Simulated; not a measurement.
# InAg2Lu, PBEsol: a self-consistent calculation at fixed positions

Program: an electronic-structure code (development build), plane waves with its own PAW datasets. The cell is a known structure type with other elements put in, then strained and with its atoms displaced. It was generated, and needn't be a real material.

## Input

Lengths are in Å, energies in eV and positions fractional. Keys for the starting density, mixing and convergence are left out.

```yaml
crystal:
  lattice:
    - [0.004801, 3.541621, 3.467324]
    - [3.62794, -0.056196, 3.528321]
    - [3.588789, 3.563466, -0.017044]
  atoms:
    - { symbol: In, position: [0.515645, 0.51163, 0.497451] }
    - { symbol: Ag, position: [0.278472, 0.291873, 0.227114] }
    - { symbol: Ag, position: [0.774277, 0.737875, 0.763534] }
    - { symbol: Lu, position: [0.960437, 0.977109, 0.979673] }
kpoints:
  mp_grid: { grid: [5, 4, 5], shift: [0.5, 0.5, 0.0] }
magnetization:
  spin_polarized: false
scf:
  occupations: { method: fermi_dirac }
  lower_state_search: "off"
hamiltonian:
  pseudopotentials: { kind: paw }
  xc: pbesol
basis:
  ecutwfc: 420
```

## Result

- Free energy: -35181.9890 eV per cell, -8795.4973 eV per atom (its zero depends on the PAW datasets)
- Energy extrapolated to zero smearing: -35181.9675 eV per cell
- Valence electrons: 76
- k-points at the start of the run: 50
- Spin: not polarised

Electrons near each atom are the smooth valence density's integral over a sphere (radii in Å: In 1.40, Ag 1.40, Lu 1.40). The spheres may overlap, only waves up to 11 Å⁻¹ are summed, and the values aren't ionic charges.

| Atom | Electrons |
|---|---|
| In 1 | 11.42 |
| Ag 2 | 18.07 |
| Ag 3 | 18.09 |
| Lu 4 | 22.83 |

Long-wave Fourier components of the smooth valence density, as the integral over the cell of the density times exp(-iG·r), in electrons:

| h k l | d, Å | Re | Im |
|---|---|---|---|
| 0 1 0 | 4.175 | 5.16 | 4.06 |
| 0 0 1 | 4.115 | 13.7 | 2.49 |
| 1 1 1 | 4.088 | 9.85 | 10.9 |
| 1 0 0 | 4.080 | 9.43 | 5.90 |
| 0 1 1 | 3.606 | -1.41 | 6.40 |
| 1 0 1 | 3.580 | -1.74 | 10.1 |
| 1 1 0 | 3.506 | -0.96 | 12.8 |
| 1 -1 0 | 2.552 | 43.4 | -0.13 |
| 0 1 -1 | 2.533 | 42.4 | -2.89 |
| 1 2 1 | 2.529 | 38.3 | 1.24 |
| 1 1 2 | 2.529 | 39.8 | 4.02 |
| 1 0 -1 | 2.498 | 42.2 | -3.03 |
| 2 1 1 | 2.478 | 36.4 | 0.71 |
| 0 2 1 | 2.185 | 11.3 | 5.57 |

This state isn't known to be the ground state.
